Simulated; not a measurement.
# Ni10La4B8, a composed functional: a self-consistent calculation at fixed positions

Program: an electronic-structure code (development build), plane waves with its own PAW datasets. The cell is a slab in vacuum. It was generated, and needn't be a real material.

## Input

Lengths are in Å, energies in eV and positions fractional. Keys for the starting density, mixing and convergence are left out.

```yaml
crystal:
  lattice:
    - [6.240852, 0.0, 0.0]
    - [-0.425529, -5.433233, 0.0]
    - [0.0, 0.0, 23.83176547]
  atoms:
    - { symbol: Ni, position: [0.097584, 0.976734, 0.44781313], spin: 2.0 }
    - { symbol: Ni, position: [0.420936, 0.521449, 0.61614915], spin: 2.0 }
    - { symbol: Ni, position: [0.225061, 0.593596, 0.37373447], spin: 2.0 }
    - { symbol: Ni, position: [0.553795, 0.126285, 0.54465429], spin: 2.0 }
    - { symbol: Ni, position: [0.38232, 0.349344, 0.45949687], spin: 2.0 }
    - { symbol: Ni, position: [0.728506, 0.899959, 0.6307234], spin: 2.0 }
    - { symbol: Ni, position: [0.932613, 0.206182, 0.36273597], spin: 2.0 }
    - { symbol: Ni, position: [0.262246, 0.741054, 0.53255738], spin: 2.0 }
    - { symbol: La, position: [0.771186, 0.679079, 0.38260965], spin: 0.0 }
    - { symbol: La, position: [0.101978, 0.233051, 0.55104706], spin: 0.0 }
    - { symbol: La, position: [0.379318, 0.100272, 0.35666682], spin: 0.0 }
    - { symbol: La, position: [0.723172, 0.644762, 0.52474682], spin: 0.0 }
    - { symbol: B, position: [0.04694, 0.332573, 0.43449783], spin: 0.0 }
    - { symbol: B, position: [0.370705, 0.861559, 0.60382665], spin: 0.0 }
    - { symbol: B, position: [0.439668, 0.001846, 0.47131072], spin: 0.0 }
    - { symbol: B, position: [0.770195, 0.551511, 0.64333318], spin: 0.0 }
    - { symbol: B, position: [0.36573, 0.743332, 0.44520736], spin: 0.0 }
    - { symbol: B, position: [0.688282, 0.282628, 0.61448125], spin: 0.0 }
    - { symbol: B, position: [0.115055, 0.584596, 0.46114449], spin: 0.0 }
    - { symbol: B, position: [0.447715, 0.127954, 0.63016912], spin: 0.0 }
    - { symbol: Ni, position: [0.746474, 0.173254, 0.45245604], spin: 2.0 }
    - { symbol: Ni, position: [0.07629, 0.69465, 0.6219437], spin: 2.0 }
kpoints:
  mp_grid: { grid: [3, 4, 1], shift: [0.0, 0.5, 0.0] }
magnetization:
  spin_polarized: true
scf:
  occupations: { method: fermi_dirac }
hamiltonian:
  pseudopotentials: { kind: paw }
  xc: { exchange: slater, correlation: vwn5 }
efield:
  axis: 3
  dipole_correction: true
  amplitude: -0.265
basis:
  ecutwfc: 420
```

## Result

- Free energy: -83242.7770 eV per cell, -3783.7626 eV per atom (its zero depends on the PAW datasets)
- Energy extrapolated to zero smearing: -83242.5656 eV per cell
- Valence electrons: 248
- k-points at the start of the run: 6
- Spin: collinear, with every site's spin moment under 0.01 μB

Electrons near each atom are the smooth valence density's integral over a sphere (radii in Å: Ni 1.38, La 1.40, B 1.15). The spheres may overlap, only waves up to 11 Å⁻¹ are summed, and the values aren't ionic charges.

| Atom | Electrons |
|---|---|
| Ni 1 | 18.19 |
| Ni 2 | 18.02 |
| Ni 3 | 17.80 |
| Ni 4 | 18.23 |
| Ni 5 | 18.21 |
| Ni 6 | 17.87 |
| Ni 7 | 17.75 |
| Ni 8 | 18.26 |
| La 9 | 8.27 |
| La 10 | 8.30 |
| La 11 | 8.28 |
| La 12 | 8.32 |
| B 13 | 3.41 |
| B 14 | 3.34 |
| B 15 | 3.35 |
| B 16 | 2.87 |
| B 17 | 3.34 |
| B 18 | 3.21 |
| B 19 | 3.38 |
| B 20 | 3.08 |
| Ni 21 | 17.94 |
| Ni 22 | 17.78 |

Long-wave Fourier components of the smooth valence density, as its integral over the cell times exp(-iG·r), in electrons:

| h k l | d, Å | Re | Im |
|---|---|---|---|
| 0 0 1 | 23.832 | -204 | -1.54 |
| 0 0 2 | 11.916 | 99.7 | 1.08 |
| 0 0 3 | 7.944 | 4.36 | -0.51 |
| 1 0 0 | 6.222 | -4.28 | -21.4 |
| 1 0 1 | 6.020 | -2.01 | 1.82 |
| 1 0 -1 | 6.020 | 16.2 | 38.3 |
| 0 0 4 | 5.958 | -56.1 | 3.99 |
| 1 0 2 | 5.515 | -2.76 | 11.4 |
| 1 0 -2 | 5.515 | -24.0 | -43.8 |
| 0 1 0 | 5.433 | 5.43 | 0.59 |
| 0 1 1 | 5.297 | -34.6 | -0.23 |
| 0 1 -1 | 5.297 | 20.6 | 5.81 |
| 0 1 2 | 4.944 | 50.5 | -6.18 |
| 0 1 -2 | 4.944 | -28.4 | -16.1 |

This state isn't known to be the ground state.
